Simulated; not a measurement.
# Ba2BiDyO6, PBE: a self-consistent calculation at fixed positions

Program: an electronic-structure code (development build), plane waves with its own PAW datasets. The cell is strained, with displaced atoms. It was generated, and needn't be a real material.

## Input

Lengths are in Å, energies in eV and positions fractional. Keys for the starting density, mixing and convergence are left out.

```yaml
crystal:
  lattice:
    - [0.002467, 4.322938, 4.331567]
    - [4.321157, 0.038945, 4.295088]
    - [4.319027, 4.28433, 0.041075]
  atoms:
    - { symbol: Ba, position: [0.256941, 0.247507, 0.234026] }
    - { symbol: Ba, position: [0.757009, 0.749247, 0.749649] }
    - { symbol: Bi, position: [0.999514, 0.993577, 0.001742] }
    - { symbol: Dy, position: [0.503795, 0.499642, 0.500874] }
    - { symbol: O, position: [0.759352, 0.243083, 0.239295] }
    - { symbol: O, position: [0.239937, 0.767318, 0.234045] }
    - { symbol: O, position: [0.244209, 0.760768, 0.754616] }
    - { symbol: O, position: [0.767482, 0.237495, 0.751674] }
    - { symbol: O, position: [0.235885, 0.243585, 0.762066] }
    - { symbol: O, position: [0.756005, 0.763387, 0.242613] }
kpoints:
  mp_grid: { grid: [4, 4, 4], shift: [0.0, 0.0, 0.0] }
magnetization:
  spin_polarized: false
scf:
  occupations: { method: fermi_dirac }
  lower_state_search: "off"
hamiltonian:
  pseudopotentials: { kind: paw }
  xc: pbe
basis:
  ecutwfc: 420
```

## Result

- Free energy: -38309.9219 eV per cell, -3830.9922 eV per atom (its zero depends on the PAW datasets)
- Energy extrapolated to zero smearing: -38309.5146 eV per cell
- Valence electrons: 91
- k-points at the start of the run: 36
- Spin: not polarised

Electrons near each atom are the smooth valence density's integral over a sphere (radii in Å: Ba 1.40, Bi 1.40, Dy 1.40, O 0.95). The spheres may overlap, only waves up to 11 Å⁻¹ are summed, and the values aren't ionic charges.

| Atom | Electrons |
|---|---|
| Ba 1 | 7.34 |
| Ba 2 | 7.34 |
| Bi 3 | 13.38 |
| Dy 4 | 18.12 |
| O 5 | 5.66 |
| O 6 | 5.69 |
| O 7 | 5.68 |
| O 8 | 5.68 |
| O 9 | 5.67 |
| O 10 | 5.70 |

Long-wave Fourier components of the smooth valence density, as its integral over the cell times exp(-iG·r), in electrons:

| h k l | d, Å | Re | Im |
|---|---|---|---|
| 1 1 1 | 4.995 | -3.89 | 0.76 |
| 1 0 0 | 4.992 | -2.86 | 0.40 |
| 0 1 0 | 4.935 | -2.66 | 0.35 |
| 0 0 1 | 4.932 | -2.62 | 0.03 |
| 0 1 1 | 4.319 | 25.4 | -0.59 |
| 1 1 0 | 4.292 | 25.3 | -0.20 |
| 1 0 1 | 4.284 | 25.4 | -0.65 |
| 2 1 1 | 3.060 | 18.7 | -0.68 |
| 1 2 1 | 3.046 | 18.6 | 0.83 |
| 1 0 -1 | 3.043 | 18.5 | -1.51 |
| 1 1 2 | 3.042 | 18.5 | -0.61 |
| 1 -1 0 | 3.041 | 18.6 | -0.50 |
| 0 1 -1 | 3.005 | 18.3 | 0.54 |
| 1 2 2 | 2.606 | -4.81 | 0.78 |

This state isn't known to be the ground state.
